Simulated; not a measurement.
# Nb2Cu8P6, r2SCAN: a self-consistent calculation at fixed positions

Program: an electronic-structure code (development build), plane waves with its own PAW datasets. The cell is a known structure type with other elements put in, at an estimated volume. It was generated, and needn't be a real material.

## Input

Lengths are in Å, energies in eV and positions fractional. Keys for the starting density, mixing and convergence are left out.

```yaml
crystal:
  lattice:
    - [5.629177, 0.0, 0.0]
    - [0.0, 5.629177, 0.0]
    - [0.0, 0.0, 7.15111]
  atoms:
    - { symbol: Nb, position: [0.25, 0.25, 0.02013] }
    - { symbol: Nb, position: [0.75, 0.75, 0.97987] }
    - { symbol: Cu, position: [0.48269, 0.01731, 0.67259] }
    - { symbol: Cu, position: [0.48269, 0.48269, 0.67259] }
    - { symbol: Cu, position: [0.01731, 0.48269, 0.67259] }
    - { symbol: Cu, position: [0.01731, 0.01731, 0.67259] }
    - { symbol: Cu, position: [0.98269, 0.98269, 0.32741] }
    - { symbol: Cu, position: [0.98269, 0.51731, 0.32741] }
    - { symbol: Cu, position: [0.51731, 0.51731, 0.32741] }
    - { symbol: Cu, position: [0.51731, 0.98269, 0.32741] }
    - { symbol: P, position: [0.75, 0.25, 0.8466] }
    - { symbol: P, position: [0.25, 0.75, 0.8466] }
    - { symbol: P, position: [0.25, 0.75, 0.1534] }
    - { symbol: P, position: [0.75, 0.25, 0.1534] }
    - { symbol: P, position: [0.25, 0.25, 0.4756] }
    - { symbol: P, position: [0.75, 0.75, 0.5244] }
kpoints:
  mp_grid: { grid: [3, 3, 3], shift: [0.5, 0.5, 0.5] }
magnetization:
  spin_polarized: false
scf:
  occupations: { method: fermi_dirac, width: 0.0284 }
  lower_state_search: "off"
hamiltonian:
  pseudopotentials: { kind: paw }
  xc: r2scan
basis:
  ecutwfc: 500
```

## Result

- Free energy: -66731.1741 eV per cell, -4170.6984 eV per atom (its zero depends on the PAW datasets)
- Energy extrapolated to zero smearing: -66731.1544 eV per cell
- Valence electrons: 208
- k-points at the start of the run: 6
- Spin: not polarised

Electrons near each atom are the smooth valence density's integral over a sphere (radii in Å: Nb 1.40, Cu 1.40, P 1.39). The spheres may overlap, only waves up to 11 Å⁻¹ are summed, and the values aren't ionic charges.

| Atom | Electrons |
|---|---|
| Nb 1 | 11.06 |
| Nb 2 | 11.06 |
| Cu 3 | 19.00 |
| Cu 4 | 19.00 |
| Cu 5 | 19.00 |
| Cu 6 | 19.00 |
| Cu 7 | 19.00 |
| Cu 8 | 19.00 |
| Cu 9 | 19.00 |
| Cu 10 | 19.00 |
| P 11 | 4.88 |
| P 12 | 4.88 |
| P 13 | 4.88 |
| P 14 | 4.88 |
| P 15 | 5.01 |
| P 16 | 5.01 |

Long-wave Fourier components of the smooth valence density, as its integral over the cell times exp(-iG·r), in electrons:

| h k l | d, Å | Re | Im |
|---|---|---|---|
| 0 0 1 | 7.151 | -43.6 | 0.00 |
| 0 1 1 | 4.423 | 9.44 | 0.00 |
| 0 1 -1 | 4.423 | -9.44 | 0.00 |
| 1 0 1 | 4.423 | 9.44 | 0.00 |
| 1 0 -1 | 4.423 | -9.44 | 0.00 |
| 1 1 0 | 3.980 | -13.4 | 0.00 |
| 1 -1 0 | 3.980 | 13.4 | 0.00 |
| 0 0 2 | 3.576 | -53.7 | 0.00 |
| 1 1 1 | 3.478 | -4.87 | 0.00 |
| 1 1 -1 | 3.478 | -4.87 | 0.00 |
| 1 -1 1 | 3.478 | 4.87 | 0.00 |
| 1 -1 -1 | 3.478 | 4.87 | 0.00 |
| 0 1 2 | 3.018 | -12.9 | 0.00 |
| 0 1 -2 | 3.018 | 12.9 | 0.00 |

This state isn't known to be the ground state.
